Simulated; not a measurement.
# Yb2P2, PBE +U: a self-consistent calculation at fixed positions

Program: an electronic-structure code (development build), plane waves with its own PAW datasets. The cell is a known structure type with other elements put in, at an estimated volume. It was generated, and needn't be a real material.

## Input

Lengths are in Å, energies in eV and positions fractional. Keys for the starting density, mixing and convergence are left out.

```yaml
crystal:
  lattice:
    - [5.64952905, 2.82476452, 2.82476452]
    - [2.82476452, 5.64952905, 2.82476452]
    - [2.82476452, 2.82476452, 5.64952905]
  atoms:
    - { symbol: Yb, position: [0.0, 0.0, 0.0], spin: 1.0 }
    - { symbol: Yb, position: [0.5, 0.5, 0.5], spin: 1.0 }
    - { symbol: P, position: [0.25, 0.25, 0.25] }
    - { symbol: P, position: [0.75, 0.75, 0.75] }
kpoints:
  mp_grid: { grid: [5, 5, 5], shift: [0.0, 0.0, 0.0] }
magnetization:
  spin_polarized: true
scf:
  occupations: { method: fermi_dirac }
hamiltonian:
  pseudopotentials: { kind: paw }
  xc: pbe
  hubbard:
    projectors: all-electron-ortho-atomic
    sites: [{ species: Yb, l: f, u_eff: 3.77 }]
basis:
  ecutwfc: 420
```

## Result

- Free energy: -29104.8829 eV per cell, -7276.2207 eV per atom (its zero depends on the PAW datasets)
- Energy extrapolated to zero smearing: -29104.7965 eV per cell
- Valence electrons: 58
- k-points at the start of the run: 19
- Spin: collinear
- Total spin moment of the cell: about 1.1 μB

Electrons near each atom are the smooth valence density's integral over a sphere (radii in Å: Yb 1.40, P 1.39). The spheres may overlap, only waves up to 11 Å⁻¹ are summed, and the values aren't ionic charges. The spin moments are the program's own, from other spheres that don't overlap.

| Atom | Electrons | Spin moment, μB |
|---|---|---|
| Yb 1 | 22.01 | 0.51 |
| Yb 2 | 22.01 | 0.51 |
| P 3 | 4.56 | 0.01 |
| P 4 | 4.56 | 0.01 |

Long-wave Fourier components of the smooth valence density, as its integral over the cell times exp(-iG·r), in electrons:

| h k l | d, Å | Re | Im |
|---|---|---|---|
| 0 1 1 | 3.262 | 30.0 | 0.00 |
| 1 0 1 | 3.262 | 30.0 | 0.00 |
| 1 1 0 | 3.262 | 30.0 | 0.00 |
| 2 2 2 | 3.262 | 30.0 | 0.00 |
| 1 1 2 | 2.825 | 34.7 | 0.00 |
| 2 1 1 | 2.825 | 34.7 | 0.00 |
| 1 2 1 | 2.825 | 34.7 | 0.00 |
| 0 1 -1 | 1.997 | 24.2 | 0.00 |
| 1 0 -1 | 1.997 | 24.2 | 0.00 |
| 1 -1 0 | 1.997 | 24.2 | 0.00 |
| 3 2 3 | 1.997 | 24.2 | 0.00 |
| 3 3 2 | 1.997 | 24.2 | 0.00 |
| 2 3 3 | 1.997 | 24.2 | 0.00 |
| 0 0 2 | 1.703 | 19.6 | 0.00 |

A later search on this cell and these settings reached a lower state, so the state above isn't the ground state.
